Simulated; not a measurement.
# Ni2Ga4Nd2, PBE +U: a self-consistent calculation at fixed positions

Program: an electronic-structure code (development build), plane waves with its own PAW datasets. The cell matches entry 1523732 of the Crystallography Open Database, at 1.049 times its volume per atom.

## Input

Lengths are in Å, energies in eV and positions fractional. Keys for the starting density, mixing and convergence are left out.

```yaml
crystal:
  lattice:
    - [2.12968661, 8.92314303, 0.0]
    - [2.12968661, -8.92314303, 0.0]
    - [0.0, 0.0, -4.19942498]
  atoms:
    - { symbol: Ni, position: [0.416, 0.584, 0.5] }
    - { symbol: Ni, position: [0.584, 0.416, 0.5] }
    - { symbol: Ga, position: [0.0, 0.0, 0.5] }
    - { symbol: Nd, position: [0.136, 0.864, 0.0] }
    - { symbol: Nd, position: [0.864, 0.136, 0.0] }
    - { symbol: Ga, position: [0.288, 0.712, 0.5] }
    - { symbol: Ga, position: [0.712, 0.288, 0.5] }
    - { symbol: Ga, position: [0.5, 0.5, 0.0] }
kpoints:
  mp_grid: { grid: [4, 4, 4], shift: [0.5, 0.5, 0.0] }
magnetization:
  spin_polarized: true
scf:
  occupations: { method: fermi_dirac }
hamiltonian:
  pseudopotentials: { kind: paw }
  xc: pbe
  hubbard:
    projectors: all-electron-ortho-atomic
    sites:
      - { species: Nd, l: f, u_eff: 6.09 }
      - { species: Ni, l: d, u_eff: 3.49 }
basis:
  ecutwfc: 420
```

## Result

- Free energy: -41473.1605 eV per cell, -5184.1451 eV per atom (its zero depends on the PAW datasets)
- Energy extrapolated to zero smearing: -41473.0451 eV per cell
- Valence electrons: 116
- k-points at the start of the run: 32 (the crystal's symmetry wasn't imposed)
- Spin: collinear
- Total spin moment of the cell: about 6.8 μB

Electrons near each atom are the smooth valence density's integral over a sphere (radii in Å: Ni 1.38, Ga 1.40, Nd 1.40). The spheres may overlap, only waves up to 11 Å⁻¹ are summed, and the values aren't ionic charges. The spin moments are the program's own, from other spheres that don't overlap.

| Atom | Electrons | Spin moment, μB |
|---|---|---|
| Ni 1 | 17.79 | 0.07 |
| Ni 2 | 17.79 | 0.07 |
| Ga 3 | 12.11 | 0.01 |
| Nd 4 | 11.40 | 3.09 |
| Nd 5 | 11.40 | 3.09 |
| Ga 6 | 12.23 | 0.00 |
| Ga 7 | 12.23 | 0.00 |
| Ga 8 | 12.14 | 0.01 |

Long-wave Fourier components of the smooth valence density, as its integral over the cell times exp(-iG·r), in electrons:

| h k l | d, Å | Re | Im |
|---|---|---|---|
| 1 -1 0 | 8.923 | 16.4 | 0.00 |
| 2 -2 0 | 4.462 | -0.48 | 0.00 |
| 0 0 1 | 4.199 | -34.2 | 0.00 |
| 0 1 0 | 4.143 | -20.0 | 0.00 |
| 1 0 0 | 4.143 | -20.0 | 0.00 |
| 1 -1 1 | 3.800 | 1.00 | 0.00 |
| 1 -1 -1 | 3.800 | 1.00 | 0.00 |
| 1 -2 0 | 3.463 | 0.56 | 0.00 |
| 2 -1 0 | 3.463 | 0.56 | 0.00 |
| 2 -2 1 | 3.058 | -9.03 | 0.00 |
| 2 -2 -1 | 3.058 | -9.03 | 0.00 |
| 3 -3 0 | 2.974 | -6.64 | 0.00 |
| 0 1 1 | 2.949 | 18.0 | 0.00 |
| 0 1 -1 | 2.949 | 18.0 | 0.00 |

This state isn't known to be the ground state. An open f shell has many self-consistent states, and a run often ends in a higher one.
